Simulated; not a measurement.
# Bi2Lu2Cd2Br6, r2SCAN: a self-consistent calculation at fixed positions

Program: an electronic-structure code (development build), plane waves with its own PAW datasets. The cell is a known structure type with other elements put in, at an estimated volume. It was generated, and needn't be a real material.

## Input

Lengths are in Å, energies in eV and positions fractional. Keys for the starting density, mixing and convergence are left out.

```yaml
crystal:
  lattice:
    - [4.239815, 0.0, 0.0]
    - [2.119907, -8.033609, 0.0]
    - [0.0, 0.0, -11.135714]
  atoms:
    - { symbol: Bi, position: [0.74838, 0.50324, 0.25] }
    - { symbol: Bi, position: [0.25162, 0.49676, 0.75] }
    - { symbol: Lu, position: [0.0, 0.0, 0.5] }
    - { symbol: Lu, position: [0.0, 0.0, 0.0] }
    - { symbol: Cd, position: [0.45883, 0.08234, 0.25] }
    - { symbol: Cd, position: [0.54117, 0.91766, 0.75] }
    - { symbol: Br, position: [0.37814, 0.24372, 0.4571] }
    - { symbol: Br, position: [0.62186, 0.75628, 0.9571] }
    - { symbol: Br, position: [0.62186, 0.75628, 0.5429] }
    - { symbol: Br, position: [0.37814, 0.24372, 0.0429] }
    - { symbol: Br, position: [0.0632, 0.8736, 0.25] }
    - { symbol: Br, position: [0.9368, 0.1264, 0.75] }
kpoints:
  mp_grid: { grid: [5, 3, 2], shift: [0.0, 0.0, 0.5] }
magnetization:
  spin_polarized: false
scf:
  occupations: { method: cold, width: 0.0689 }
  lower_state_search: "off"
hamiltonian:
  pseudopotentials: { kind: paw }
  xc: r2scan
basis:
  ecutwfc: 500
```

## Result

- Free energy: -87607.2236 eV per cell, -7300.6020 eV per atom (its zero depends on the PAW datasets)
- Energy extrapolated to zero smearing: -87607.2214 eV per cell
- Valence electrons: 162
- k-points at the start of the run: 8
- Spin: not polarised

Electrons near each atom are the smooth valence density's integral over a sphere (radii in Å: Bi 1.40, Lu 1.40, Cd 1.40, Br 1.40). The spheres may overlap, only waves up to 11 Å⁻¹ are summed, and the values aren't ionic charges.

| Atom | Electrons |
|---|---|
| Bi 1 | 12.71 |
| Bi 2 | 12.71 |
| Lu 3 | 22.69 |
| Lu 4 | 22.69 |
| Cd 5 | 18.76 |
| Cd 6 | 18.76 |
| Br 7 | 6.09 |
| Br 8 | 6.09 |
| Br 9 | 6.09 |
| Br 10 | 6.09 |
| Br 11 | 6.13 |
| Br 12 | 6.13 |

Long-wave Fourier components of the smooth valence density, as its integral over the cell times exp(-iG·r), in electrons:

| h k l | d, Å | Re | Im |
|---|---|---|---|
| 0 1 0 | 8.034 | 61.2 | 0.00 |
| 0 1 1 | 6.515 | -15.3 | 0.00 |
| 0 1 -1 | 6.515 | 15.3 | 0.00 |
| 0 0 2 | 5.568 | -8.22 | 0.00 |
| 0 1 2 | 4.576 | 28.6 | 0.00 |
| 0 1 -2 | 4.576 | 28.6 | 0.00 |
| 1 0 0 | 4.099 | 4.01 | 0.00 |
| 1 1 0 | 4.099 | 4.02 | 0.00 |
| 0 2 0 | 4.017 | 58.6 | 0.00 |
| 1 0 1 | 3.847 | 5.94 | 0.00 |
| 1 0 -1 | 3.847 | -5.94 | 0.00 |
| 1 1 1 | 3.847 | -5.94 | 0.00 |
| 1 1 -1 | 3.847 | 5.94 | 0.00 |
| 0 2 1 | 3.779 | -19.6 | 0.00 |

This state isn't known to be the ground state.
